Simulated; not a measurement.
# In4O8Cd2, RPBE: a self-consistent calculation at fixed positions

Program: an electronic-structure code (development build), plane waves with its own PAW datasets. The cell is strained, with displaced atoms. It was generated, and needn't be a real material.

## Input

Lengths are in Å, energies in eV and positions fractional. Keys for the starting density, mixing and convergence are left out.

```yaml
crystal:
  lattice:
    - [0.01989, 4.671651, 4.650804]
    - [4.66441, -0.000623, 4.671318]
    - [4.658274, 4.686028, 0.005513]
  atoms:
    - { symbol: In, position: [0.634929, 0.625669, 0.622676] }
    - { symbol: In, position: [0.119319, 0.623123, 0.633404] }
    - { symbol: In, position: [0.61844, 0.620586, 0.129475] }
    - { symbol: In, position: [0.628377, 0.124196, 0.625852] }
    - { symbol: O, position: [0.870601, 0.863435, 0.864646] }
    - { symbol: O, position: [0.842956, 0.391417, 0.3832] }
    - { symbol: O, position: [0.870512, 0.865132, 0.405687] }
    - { symbol: O, position: [0.382349, 0.847733, 0.386113] }
    - { symbol: O, position: [0.402816, 0.864611, 0.858471] }
    - { symbol: O, position: [0.376749, 0.384573, 0.396709] }
    - { symbol: O, position: [0.862753, 0.40253, 0.863892] }
    - { symbol: O, position: [0.386242, 0.384899, 0.842415] }
    - { symbol: Cd, position: [0.994805, 0.002906, 0.00141] }
    - { symbol: Cd, position: [0.248347, 0.245225, 0.252849] }
kpoints:
  mp_grid: { grid: [4, 4, 4], shift: [0.5, 0.0, 0.0] }
magnetization:
  spin_polarized: false
scf:
  occupations: { method: fermi_dirac }
  lower_state_search: "off"
hamiltonian:
  pseudopotentials: { kind: paw }
  xc: rpbe
basis:
  ecutwfc: 420
```

## Result

- Free energy: -43503.9152 eV per cell, -3107.4225 eV per atom (its zero depends on the PAW datasets)
- Energy extrapolated to zero smearing: -43503.9149 eV per cell
- Valence electrons: 140
- k-points at the start of the run: 32
- Spin: not polarised

Electrons near each atom are the smooth valence density's integral over a sphere (radii in Å: In 1.40, O 0.95, Cd 1.40). The spheres may overlap, only waves up to 11 Å⁻¹ are summed, and the values aren't ionic charges.

| Atom | Electrons |
|---|---|
| In 1 | 11.51 |
| In 2 | 11.53 |
| In 3 | 11.45 |
| In 4 | 11.48 |
| O 5 | 5.64 |
| O 6 | 5.65 |
| O 7 | 5.66 |
| O 8 | 5.64 |
| O 9 | 5.64 |
| O 10 | 5.64 |
| O 11 | 5.66 |
| O 12 | 5.64 |
| Cd 13 | 18.80 |
| Cd 14 | 18.77 |

Long-wave Fourier components of the smooth valence density, as its integral over the cell times exp(-iG·r), in electrons:

| h k l | d, Å | Re | Im |
|---|---|---|---|
| 0 1 0 | 5.395 | -0.33 | 0.14 |
| 1 1 1 | 5.394 | -0.24 | -0.64 |
| 0 0 1 | 5.385 | -1.32 | 1.10 |
| 1 0 0 | 5.363 | 0.61 | 1.18 |
| 1 0 1 | 4.679 | -0.31 | 0.55 |
| 1 1 0 | 4.658 | -0.11 | -0.38 |
| 0 1 1 | 4.651 | -0.01 | -0.79 |
| 0 1 -1 | 3.307 | 29.1 | 0.42 |
| 1 1 2 | 3.304 | 29.3 | 0.73 |
| 1 2 1 | 3.301 | 29.0 | 1.63 |
| 2 1 1 | 3.296 | 28.9 | 1.74 |
| 1 -1 0 | 3.294 | 29.1 | -0.53 |
| 1 0 -1 | 3.282 | 29.0 | -0.08 |
| 1 0 2 | 2.822 | 22.7 | 22.5 |

This state isn't known to be the ground state.
